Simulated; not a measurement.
# BrSmBi2O4, PBE: a self-consistent calculation at fixed positions

Program: an electronic-structure code (development build), plane waves with its own PAW datasets. The cell is strained, with displaced atoms. It was generated, and needn't be a real material.

## Input

Lengths are in Å, energies in eV and positions fractional. Keys for the starting density, mixing and convergence are left out.

```yaml
crystal:
  lattice:
    - [3.96336, 0.003475, 0.001029]
    - [0.003475, 3.95399, -0.009318]
    - [0.002421, -0.02192, 9.316004]
  atoms:
    - { symbol: Br, position: [0.034722, 0.005428, 0.530633] }
    - { symbol: Sm, position: [0.954341, 0.994509, 0.980877] }
    - { symbol: Bi, position: [0.464428, 0.563823, 0.723916] }
    - { symbol: Bi, position: [0.460108, 0.519248, 0.282573] }
    - { symbol: O, position: [0.517242, 0.995591, 0.823508] }
    - { symbol: O, position: [0.992221, 0.495937, 0.829709] }
    - { symbol: O, position: [0.505804, 0.035294, 0.17487] }
    - { symbol: O, position: [0.98817, 0.479592, 0.181103] }
kpoints:
  mp_grid: { grid: [5, 5, 2], shift: [0.5, 0.0, 0.0] }
magnetization:
  spin_polarized: false
scf:
  occupations: { method: fermi_dirac }
  lower_state_search: "off"
hamiltonian:
  pseudopotentials: { kind: paw }
  xc: pbe
basis:
  ecutwfc: 420
```

## Result

- Free energy: -38089.6221 eV per cell, -4761.2028 eV per atom (its zero depends on the PAW datasets)
- Energy extrapolated to zero smearing: -38089.2508 eV per cell
- Valence electrons: 77
- k-points at the start of the run: 26
- Spin: not polarised

Electrons near each atom are the smooth valence density's integral over a sphere (radii in Å: Br 1.40, Sm 1.40, Bi 1.40, O 0.95). The spheres may overlap, only waves up to 11 Å⁻¹ are summed, and the values aren't ionic charges.

| Atom | Electrons |
|---|---|
| Br 1 | 6.09 |
| Sm 2 | 13.61 |
| Bi 3 | 12.96 |
| Bi 4 | 12.79 |
| O 5 | 5.77 |
| O 6 | 5.70 |
| O 7 | 5.63 |
| O 8 | 5.64 |

Long-wave Fourier components of the smooth valence density, as its integral over the cell times exp(-iG·r), in electrons:

| h k l | d, Å | Re | Im |
|---|---|---|---|
| 0 0 1 | 9.316 | 13.8 | 2.89 |
| 0 0 2 | 4.658 | -17.3 | 2.11 |
| 1 0 0 | 3.963 | -4.63 | -1.11 |
| 0 1 0 | 3.954 | -3.91 | 3.47 |
| 1 0 1 | 3.648 | 8.86 | 6.71 |
| 1 0 -1 | 3.646 | 10.1 | 3.50 |
| 0 1 -1 | 3.646 | 13.7 | -3.91 |
| 0 1 1 | 3.634 | 5.67 | 1.64 |
| 0 0 3 | 3.105 | -3.83 | 5.10 |
| 0 1 -2 | 3.021 | 26.1 | -2.43 |
| 1 0 2 | 3.019 | 24.2 | 5.25 |
| 1 0 -2 | 3.018 | 25.8 | 3.68 |
| 0 1 2 | 3.007 | 24.3 | -2.75 |
| 1 1 0 | 2.802 | 7.42 | 1.87 |

This state isn't known to be the ground state.
